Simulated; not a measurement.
# Cs2Ni2Se8, r2SCAN +U: a self-consistent calculation at fixed positions

Program: an electronic-structure code (development build), plane waves with its own PAW datasets. The cell is a known structure type with other elements put in, then strained and with its atoms displaced. It was generated, and needn't be a real material.

## Input

Lengths are in Å, energies in eV and positions fractional. Keys for the starting density, mixing and convergence are left out.

```yaml
crystal:
  lattice:
    - [5.384531, 0.060359, 0.030581]
    - [-2.419766, 7.026466, -0.023742]
    - [-1.082988, -3.09457, 8.711855]
  atoms:
    - { symbol: Cs, position: [0.375116, 0.645765, 0.258411] }
    - { symbol: Cs, position: [0.614685, 0.350846, 0.73787] }
    - { symbol: Ni, position: [0.249526, 0.003459, 0.00808] }
    - { symbol: Ni, position: [0.751165, 0.991029, 0.985096] }
    - { symbol: Se, position: [0.008821, 0.08408, 0.820716] }
    - { symbol: Se, position: [0.991295, 0.920472, 0.183755] }
    - { symbol: Se, position: [0.674962, 0.280112, 0.140384] }
    - { symbol: Se, position: [0.328768, 0.717166, 0.867014] }
    - { symbol: Se, position: [0.079273, 0.185273, 0.367626] }
    - { symbol: Se, position: [0.915542, 0.809438, 0.632835] }
    - { symbol: Se, position: [0.743737, 0.242788, 0.354377] }
    - { symbol: Se, position: [0.256293, 0.759127, 0.648717] }
kpoints:
  mp_grid: { grid: [4, 3, 2], shift: [0.0, 0.0, 0.0] }
magnetization:
  spin_polarized: false
scf:
  occupations: { method: fermi_dirac, width: 0.0121 }
  lower_state_search: "off"
hamiltonian:
  pseudopotentials: { kind: paw }
  xc: r2scan
  hubbard:
    projectors: all-electron-ortho-atomic
    sites: [{ species: Ni, l: d, u_eff: 3.19 }]
basis:
  ecutwfc: 500
```

## Result

- Free energy: -66884.2879 eV per cell, -5573.6907 eV per atom (its zero depends on the PAW datasets)
- Energy extrapolated to zero smearing: -66884.2872 eV per cell
- Valence electrons: 182
- k-points at the start of the run: 14
- Spin: not polarised

Electrons near each atom are the smooth valence density's integral over a sphere (radii in Å: Cs 1.40, Ni 1.38, Se 1.40). The spheres may overlap, only waves up to 11 Å⁻¹ are summed, and the values aren't ionic charges.

| Atom | Electrons |
|---|---|
| Cs 1 | 6.70 |
| Cs 2 | 6.70 |
| Ni 3 | 17.81 |
| Ni 4 | 17.83 |
| Se 5 | 15.43 |
| Se 6 | 15.47 |
| Se 7 | 15.43 |
| Se 8 | 15.37 |
| Se 9 | 15.87 |
| Se 10 | 15.77 |
| Se 11 | 15.87 |
| Se 12 | 15.78 |

Eigenvalues of the Hubbard occupation matrices (for one spin):

- Ni 3 3d: 0.75 0.88 0.95 0.95 0.98
- Ni 4 3d: 0.79 0.85 0.95 0.96 0.97

Long-wave Fourier components of the smooth valence density, as its integral over the cell times exp(-iG·r), in electrons:

| h k l | d, Å | Re | Im |
|---|---|---|---|
| 0 0 1 | 8.713 | 27.5 | 0.30 |
| 0 1 0 | 6.646 | 57.8 | 0.25 |
| 0 1 -1 | 6.422 | 73.4 | 0.75 |
| 1 0 0 | 4.983 | 29.1 | 0.26 |
| 1 -1 0 | 4.942 | -2.31 | 0.55 |
| 1 0 -1 | 4.811 | -32.7 | -0.36 |
| 0 1 1 | 4.595 | -8.00 | 1.13 |
| 0 1 -2 | 4.377 | -10.6 | -0.61 |
| 0 0 2 | 4.357 | -9.85 | 1.90 |
| 1 -1 1 | 4.352 | -3.23 | 1.42 |
| 1 -1 -1 | 4.248 | 3.04 | 0.55 |
| 1 0 1 | 3.962 | 9.86 | -1.33 |
| 1 0 -2 | 3.715 | -17.1 | -1.12 |
| 1 1 -1 | 3.621 | 12.1 | 0.82 |

This state isn't known to be the ground state.
